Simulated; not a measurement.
# Tl3S3As, r2SCAN: a self-consistent calculation at fixed positions

Program: an electronic-structure code (development build), plane waves with its own PAW datasets. The cell is a known structure type with other elements put in, then strained and with its atoms displaced. It was generated, and needn't be a real material.

## Input

Lengths are in Å, energies in eV and positions fractional. Keys for the starting density, mixing and convergence are left out.

```yaml
crystal:
  lattice:
    - [4.708726, 2.7146, 2.328314]
    - [-4.641475, 2.688373, 2.219564]
    - [0.010912, -5.417068, 2.29091]
  atoms:
    - { symbol: Tl, position: [0.2232, 0.233114, 0.614829] }
    - { symbol: Tl, position: [0.581331, 0.203737, 0.204134] }
    - { symbol: Tl, position: [0.209681, 0.59867, 0.207475] }
    - { symbol: S, position: [0.639902, 0.672891, 0.025898] }
    - { symbol: S, position: [0.018143, 0.636897, 0.652866] }
    - { symbol: S, position: [0.640121, 0.028707, 0.644187] }
    - { symbol: As, position: [0.719955, 0.741043, 0.755614] }
kpoints:
  mp_grid: { grid: [4, 4, 4], shift: [0.0, 0.0, 0.5] }
magnetization:
  spin_polarized: false
scf:
  occupations: { method: fermi_dirac }
  lower_state_search: "off"
hamiltonian:
  pseudopotentials: { kind: paw }
  xc: r2scan
basis:
  ecutwfc: 500
```

## Result

- Free energy: -41957.5148 eV per cell, -5993.9307 eV per atom (its zero depends on the PAW datasets)
- Energy extrapolated to zero smearing: -41957.5005 eV per cell
- Valence electrons: 72
- k-points at the start of the run: 32
- Spin: not polarised

Electrons near each atom are the smooth valence density's integral over a sphere (radii in Å: Tl 1.40, S 1.32, As 1.40). The spheres may overlap, only waves up to 11 Å⁻¹ are summed, and the values aren't ionic charges.

| Atom | Electrons |
|---|---|
| Tl 1 | 11.23 |
| Tl 2 | 11.21 |
| Tl 3 | 11.21 |
| S 4 | 5.78 |
| S 5 | 5.36 |
| S 6 | 5.47 |
| As 7 | 15.02 |

Long-wave Fourier components of the smooth valence density, as its integral over the cell times exp(-iG·r), in electrons:

| h k l | d, Å | Re | Im |
|---|---|---|---|
| 1 0 0 | 5.277 | -8.37 | 4.13 |
| 0 0 1 | 5.241 | -2.63 | 6.57 |
| 0 1 0 | 5.164 | -5.64 | 5.45 |
| 1 0 -1 | 4.696 | 5.43 | 1.65 |
| 1 -1 0 | 4.674 | 5.25 | 2.42 |
| 0 1 -1 | 4.672 | 5.79 | 2.57 |
| 1 -1 1 | 3.513 | -4.77 | 23.1 |
| 1 1 -1 | 3.484 | -6.49 | 22.0 |
| 1 -1 -1 | 3.464 | -1.01 | -22.7 |
| 1 0 1 | 3.174 | -14.5 | 10.3 |
| 1 1 0 | 3.146 | -16.8 | 11.5 |
| 0 1 1 | 3.131 | -12.5 | 10.9 |
| 2 -1 0 | 2.819 | 3.61 | 7.94 |
| 2 0 -1 | 2.816 | 3.65 | 7.49 |

This state isn't known to be the ground state.
